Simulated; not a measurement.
# Sr2NBr, PBE with spin-orbit coupling: a self-consistent calculation at fixed positions

Program: an electronic-structure code (development build), plane waves with its own PAW datasets. The cell is strained, with displaced atoms. It was generated, and needn't be a real material.

## Input

Lengths are in Å, energies in eV and positions fractional. Keys for the starting density, mixing and convergence are left out.

```yaml
crystal:
  lattice:
    - [3.944514, -0.023565, 0.012917]
    - [-1.992665, 3.453123, 0.006139]
    - [0.037517, -2.267297, 7.290951]
  atoms:
    - { symbol: Sr, position: [0.231766, 0.456543, 0.680445] }
    - { symbol: Sr, position: [0.752921, 0.530694, 0.308226] }
    - { symbol: "N", position: [0.512724, 0.016773, 0.506385] }
    - { symbol: Br, position: [0.029996, 0.018016, 0.001749] }
kpoints:
  mp_grid: { grid: [5, 6, 3], shift: [0.5, 0.0, 0.5] }
magnetization:
  noncollinear: true
  spin_orbit: true
scf:
  occupations: { method: fermi_dirac, width: 0.0514 }
hamiltonian:
  pseudopotentials: { kind: paw_fr }
  xc: pbe
basis:
  ecutwfc: 420
```

## Result

- Free energy: -10262.3069 eV per cell, -2565.5767 eV per atom (its zero depends on the PAW datasets)
- Energy extrapolated to zero smearing: -10262.3069 eV per cell
- Valence electrons: 32
- k-points at the start of the run: 46
- Spin: spinor wavefunctions, with every site's spin moment under 0.01 μB

Electrons near each atom are the smooth valence density's integral over a sphere (radii in Å: Sr 1.40, N 1.02, Br 1.40). The spheres may overlap, only waves up to 11 Å⁻¹ are summed, and the values aren't ionic charges.

| Atom | Electrons |
|---|---|
| Sr 1 | 8.12 |
| Sr 2 | 8.10 |
| N 3 | 4.65 |
| Br 4 | 6.15 |

Long-wave Fourier components of the smooth valence density, as the integral over the cell of the density times exp(-iG·r), in electrons:

| h k l | d, Å | Re | Im |
|---|---|---|---|
| 0 0 1 | 7.299 | -5.53 | -0.09 |
| 0 0 2 | 3.650 | 0.17 | -1.00 |
| 1 -1 0 | 3.397 | 1.32 | -0.35 |
| 0 1 -1 | 3.396 | 1.34 | -0.09 |
| 1 0 0 | 3.369 | 0.20 | -0.31 |
| 0 1 0 | 3.290 | -2.85 | -1.20 |
| 1 -1 1 | 3.284 | -2.82 | -0.79 |
| 1 0 -1 | 3.242 | -2.58 | -0.86 |
| 1 -1 -1 | 2.910 | 13.8 | -0.16 |
| 0 1 -2 | 2.904 | 13.7 | -0.58 |
| 1 0 1 | 2.903 | 14.1 | -0.30 |
| 0 1 1 | 2.716 | 4.02 | 0.51 |
| 1 -1 2 | 2.708 | 3.99 | 0.31 |
| 1 0 -2 | 2.676 | 4.51 | -0.49 |

This state isn't known to be the ground state.
